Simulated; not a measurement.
# Cs4Sn2As3, PBE: a self-consistent calculation at fixed positions

Program: an electronic-structure code (development build), plane waves with its own PAW datasets. The cell is a crystal's, with a point defect. It was generated, and needn't be a real material.

## Input

Lengths are in Å, energies in eV and positions fractional. Keys for the starting density, mixing and convergence are left out.

```yaml
crystal:
  lattice:
    - [0.07217, -0.074291, 6.884716]
    - [7.356274, -4.00992, 3.559738]
    - [7.194793, 3.840641, -3.407603]
  atoms:
    - { symbol: Cs, position: [0.332202, 0.048977, 0.667525] }
    - { symbol: Cs, position: [0.667147, 0.953206, 0.330554] }
    - { symbol: Cs, position: [0.216324, 0.688395, 0.067314] }
    - { symbol: Cs, position: [0.745025, 0.335447, 0.920903] }
    - { symbol: Sn, position: [0.227921, 0.503193, 0.456181] }
    - { symbol: Sn, position: [0.769564, 0.468003, 0.533232] }
    - { symbol: As, position: [0.376358, 0.736813, 0.464263] }
    - { symbol: As, position: [0.627544, 0.291987, 0.609253] }
    - { symbol: As, position: [0.83648, 0.563644, 0.224076] }
kpoints:
  mp_grid: { grid: [4, 3, 3], shift: [0.0, 0.0, 0.0] }
magnetization:
  spin_polarized: false
scf:
  occupations: { method: fermi_dirac }
  lower_state_search: "off"
hamiltonian:
  pseudopotentials: { kind: paw }
  xc: pbe
basis:
  ecutwfc: 420
```

## Result

- Free energy: -49297.2175 eV per cell, -5477.4686 eV per atom (its zero depends on the PAW datasets)
- Energy extrapolated to zero smearing: -49297.1825 eV per cell
- Valence electrons: 109
- k-points at the start of the run: 19
- Spin: not polarised

Electrons near each atom are the smooth valence density's integral over a sphere (radii in Å: Cs 1.40, Sn 1.40, As 1.40). The spheres may overlap, only waves up to 11 Å⁻¹ are summed, and the values aren't ionic charges.

| Atom | Electrons |
|---|---|
| Cs 1 | 6.70 |
| Cs 2 | 6.68 |
| Cs 3 | 6.72 |
| Cs 4 | 6.78 |
| Sn 5 | 12.85 |
| Sn 6 | 12.59 |
| As 7 | 14.13 |
| As 8 | 14.92 |
| As 9 | 14.11 |

Long-wave Fourier components of the smooth valence density, as its integral over the cell times exp(-iG·r), in electrons:

| h k l | d, Å | Re | Im |
|---|---|---|---|
| 0 1 1 | 7.273 | 40.6 | 11.5 |
| 0 1 0 | 6.922 | -35.1 | 4.02 |
| 0 0 1 | 6.792 | -40.3 | -8.30 |
| 1 1 0 | 6.271 | 12.3 | -10.0 |
| 1 0 -1 | 6.172 | 17.6 | 15.1 |
| 1 1 -1 | 5.208 | -8.11 | -13.5 |
| 1 0 0 | 5.100 | -13.2 | 11.5 |
| 1 2 0 | 4.297 | 2.77 | 0.82 |
| 1 1 1 | 4.176 | -6.95 | 17.7 |
| 1 -1 -1 | 4.175 | -1.45 | -3.95 |
| 1 0 -2 | 4.174 | -19.9 | -17.3 |
| 0 2 1 | 4.157 | -19.6 | -19.7 |
| 0 1 2 | 4.072 | -27.5 | 7.40 |
| 1 2 1 | 4.003 | 4.52 | -11.9 |

This state isn't known to be the ground state.
